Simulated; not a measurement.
# B2Ag2Sr, r2SCAN: a self-consistent calculation at fixed positions

Program: an electronic-structure code (development build), plane waves with its own PAW datasets. The cell is a known structure type with other elements put in, at an estimated volume. It was generated, and needn't be a real material.

## Input

Lengths are in Å, energies in eV and positions fractional. Keys for the starting density, mixing and convergence are left out.

```yaml
crystal:
  lattice:
    - [0.0, 4.107553, 0.0]
    - [4.107553, 0.0, 0.0]
    - [2.053777, 2.053777, -4.914059]
  atoms:
    - { symbol: B, position: [0.389, 0.389, 0.222] }
    - { symbol: B, position: [0.611, 0.611, 0.778] }
    - { symbol: Ag, position: [0.75, 0.25, 0.5] }
    - { symbol: Ag, position: [0.25, 0.75, 0.5] }
    - { symbol: Sr, position: [0.0, 0.0, 0.0] }
kpoints:
  mp_grid: { grid: [5, 5, 4], shift: [0.5, 0.5, 0.5] }
magnetization:
  spin_polarized: false
scf:
  occupations: { method: fermi_dirac, width: 0.0652 }
  lower_state_search: "off"
hamiltonian:
  pseudopotentials: { kind: paw }
  xc: r2scan
basis:
  ecutwfc: 500
```

## Result

- Free energy: -19073.7794 eV per cell, -3814.7559 eV per atom (its zero depends on the PAW datasets)
- Energy extrapolated to zero smearing: -19073.7572 eV per cell
- Valence electrons: 54
- k-points at the start of the run: 30
- Spin: not polarised

Electrons near each atom are the smooth valence density's integral over a sphere (radii in Å: B 1.15, Ag 1.40, Sr 1.40). The spheres may overlap, only waves up to 11 Å⁻¹ are summed, and the values aren't ionic charges.

| Atom | Electrons |
|---|---|
| B 1 | 2.40 |
| B 2 | 2.40 |
| Ag 3 | 18.22 |
| Ag 4 | 18.22 |
| Sr 5 | 8.10 |

Long-wave Fourier components of the smooth valence density, as its integral over the cell times exp(-iG·r), in electrons:

| h k l | d, Å | Re | Im |
|---|---|---|---|
| 0 0 1 | 4.914 | -24.3 | 0.00 |
| 0 1 0 | 3.790 | 3.08 | 0.00 |
| 1 0 0 | 3.790 | 3.08 | 0.00 |
| 0 1 1 | 3.790 | 3.08 | 0.00 |
| 1 0 1 | 3.790 | 3.08 | 0.00 |
| 1 1 1 | 2.905 | -17.7 | 0.00 |
| 1 -1 0 | 2.905 | -17.7 | 0.00 |
| 0 1 2 | 2.561 | 4.65 | 0.00 |
| 0 1 -1 | 2.561 | 4.66 | 0.00 |
| 1 0 2 | 2.561 | 4.65 | 0.00 |
| 1 0 -1 | 2.561 | 4.66 | 0.00 |
| 1 1 0 | 2.500 | 25.5 | 0.00 |
| 1 -1 1 | 2.500 | 25.5 | 0.00 |
| 1 -1 -1 | 2.500 | 25.5 | 0.00 |

This state isn't known to be the ground state.
